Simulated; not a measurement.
# K2Li2S2O8, PBE: a self-consistent calculation at fixed positions

Program: an electronic-structure code (development build), plane waves with its own PAW datasets. The cell is disordered. It was generated, and needn't be a real material.

## Input

Lengths are in Å, energies in eV and positions fractional. Keys for the starting density, mixing and convergence are left out.

```yaml
crystal:
  lattice:
    - [6.590756, -0.819667, 0.032204]
    - [-0.221047, 6.075282, 0.467785]
    - [-1.049752, -0.55513, 5.741966]
  atoms:
    - { symbol: K, position: [0.446068, 0.088101, 0.739665] }
    - { symbol: K, position: [0.273871, 0.707278, 0.199854] }
    - { symbol: Li, position: [0.041227, 0.668403, 0.656132] }
    - { symbol: Li, position: [0.582557, 0.607884, 0.674553] }
    - { symbol: S, position: [0.899755, 0.370141, 0.934345] }
    - { symbol: S, position: [0.719978, 0.007569, 0.320313] }
    - { symbol: O, position: [0.819698, 0.930375, 0.679456] }
    - { symbol: O, position: [0.902069, 0.455159, 0.311044] }
    - { symbol: O, position: [0.486148, 0.3366, 0.305829] }
    - { symbol: O, position: [0.918453, 0.270769, 0.575497] }
    - { symbol: O, position: [0.697094, 0.64391, 0.317206] }
    - { symbol: O, position: [0.052909, 0.087505, 0.874735] }
    - { symbol: O, position: [0.165716, 0.31128, 0.439786] }
    - { symbol: O, position: [0.222548, 0.174097, 0.165779] }
kpoints:
  mp_grid: { grid: [3, 3, 3], shift: [0.5, 0.5, 0.5] }
magnetization:
  spin_polarized: false
scf:
  occupations: { method: fermi_dirac }
  lower_state_search: "off"
hamiltonian:
  pseudopotentials: { kind: paw }
  xc: pbe
basis:
  ecutwfc: 420
```

## Result

- Free energy: -9803.8594 eV per cell, -700.2757 eV per atom (its zero depends on the PAW datasets)
- Energy extrapolated to zero smearing: -9803.7060 eV per cell
- Valence electrons: 84
- k-points at the start of the run: 14
- Spin: not polarised

Electrons near each atom are the smooth valence density's integral over a sphere (radii in Å: K 1.40, Li 1.40, S 1.32, O 0.95). The spheres may overlap, only waves up to 11 Å⁻¹ are summed, and the values aren't ionic charges.

| Atom | Electrons |
|---|---|
| K 1 | 7.84 |
| K 2 | 7.86 |
| Li 3 | 2.46 |
| Li 4 | 2.37 |
| S 5 | 4.99 |
| S 6 | 4.87 |
| O 7 | 5.36 |
| O 8 | 5.27 |
| O 9 | 5.26 |
| O 10 | 5.28 |
| O 11 | 5.30 |
| O 12 | 5.29 |
| O 13 | 5.25 |
| O 14 | 5.25 |

Long-wave Fourier components of the smooth valence density, as the integral over the cell of the density times exp(-iG·r), in electrons:

| h k l | d, Å | Re | Im |
|---|---|---|---|
| 1 0 0 | 6.467 | 8.67 | 2.25 |
| 0 1 0 | 6.016 | 0.63 | -15.1 |
| 0 0 1 | 5.782 | -10.3 | -8.93 |
| 1 -1 0 | 4.813 | 2.78 | 4.56 |
| 1 0 -1 | 4.715 | 6.35 | -14.0 |
| 0 1 -1 | 4.253 | 2.61 | -13.7 |
| 0 1 1 | 4.089 | 7.45 | 17.9 |
| 1 1 0 | 4.085 | -8.64 | -8.51 |
| 1 0 1 | 3.995 | -4.98 | -2.94 |
| 1 -1 -1 | 3.878 | -0.74 | -4.11 |
| 1 1 -1 | 3.564 | 8.55 | -4.50 |
| 1 -1 1 | 3.543 | -2.88 | -5.64 |
| 2 0 0 | 3.234 | -1.22 | 5.13 |
| 1 1 1 | 3.148 | 3.91 | -3.41 |

This state isn't known to be the ground state.
